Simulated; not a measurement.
# Cu2I2S4, r2SCAN with spin-orbit coupling: a self-consistent calculation at fixed positions

Program: an electronic-structure code (development build), plane waves with its own PAW datasets. The cell is a known structure type with other elements put in, at an estimated volume. It was generated, and needn't be a real material.

## Input

Lengths are in Å, energies in eV and positions fractional. Keys for the starting density, mixing and convergence are left out.

```yaml
crystal:
  lattice:
    - [0.0, 5.945014, 0.0]
    - [5.945014, 0.0, 0.0]
    - [2.972507, 2.972507, -5.959023]
  atoms:
    - { symbol: Cu, position: [0.0, 0.0, 0.0] }
    - { symbol: Cu, position: [0.75, 0.25, 0.5] }
    - { symbol: I, position: [0.5, 0.5, 0.0] }
    - { symbol: I, position: [0.25, 0.75, 0.5] }
    - { symbol: S, position: [0.375, 0.325, 0.75] }
    - { symbol: S, position: [0.675, 0.125, 0.25] }
    - { symbol: S, position: [0.875, 0.925, 0.75] }
    - { symbol: S, position: [0.075, 0.625, 0.25] }
kpoints:
  mp_grid: { grid: [4, 4, 3], shift: [0.5, 0.5, 0.5] }
magnetization:
  noncollinear: true
  spin_orbit: true
scf:
  occupations: { method: fermi_dirac }
hamiltonian:
  pseudopotentials: { kind: paw_fr }
  xc: r2scan
basis:
  ecutwfc: 500
```

## Result

- Free energy: -31908.9197 eV per cell, -3988.6150 eV per atom (its zero depends on the PAW datasets)
- Energy extrapolated to zero smearing: -31908.8018 eV per cell
- Valence electrons: 96
- k-points at the start of the run: 16
- Spin: spinor wavefunctions, with every site's spin moment under 0.01 μB

Electrons near each atom are the smooth valence density's integral over a sphere (radii in Å: Cu 1.40, I 1.40, S 1.32). The spheres may overlap, only waves up to 11 Å⁻¹ are summed, and the values aren't ionic charges.

| Atom | Electrons |
|---|---|
| Cu 1 | 18.40 |
| Cu 2 | 18.40 |
| I 3 | 14.95 |
| I 4 | 14.95 |
| S 5 | 5.17 |
| S 6 | 5.17 |
| S 7 | 5.17 |
| S 8 | 5.17 |

Long-wave Fourier components of the smooth valence density, as its integral over the cell times exp(-iG·r), in electrons:

| h k l | d, Å | Re | Im |
|---|---|---|---|
| 0 1 0 | 5.320 | 5.31 | -5.31 |
| 0 1 1 | 5.320 | 5.31 | 5.31 |
| 1 0 0 | 5.320 | 5.31 | 5.31 |
| 1 0 1 | 5.320 | 5.31 | -5.31 |
| 1 1 0 | 3.435 | 52.9 | 12.0 |
| 1 1 2 | 3.435 | 52.9 | -12.0 |
| 1 -1 1 | 3.435 | 52.9 | 12.0 |
| 1 -1 -1 | 3.435 | 52.9 | -12.0 |
| 0 1 2 | 3.303 | 3.04 | -3.04 |
| 0 1 -1 | 3.303 | 3.04 | 3.04 |
| 1 0 2 | 3.303 | 3.04 | 3.04 |
| 1 0 -1 | 3.303 | 3.04 | -3.04 |
| 0 0 2 | 2.979 | 38.7 | 0.00 |
| 0 2 1 | 2.973 | 39.7 | 0.00 |

This state isn't known to be the ground state.
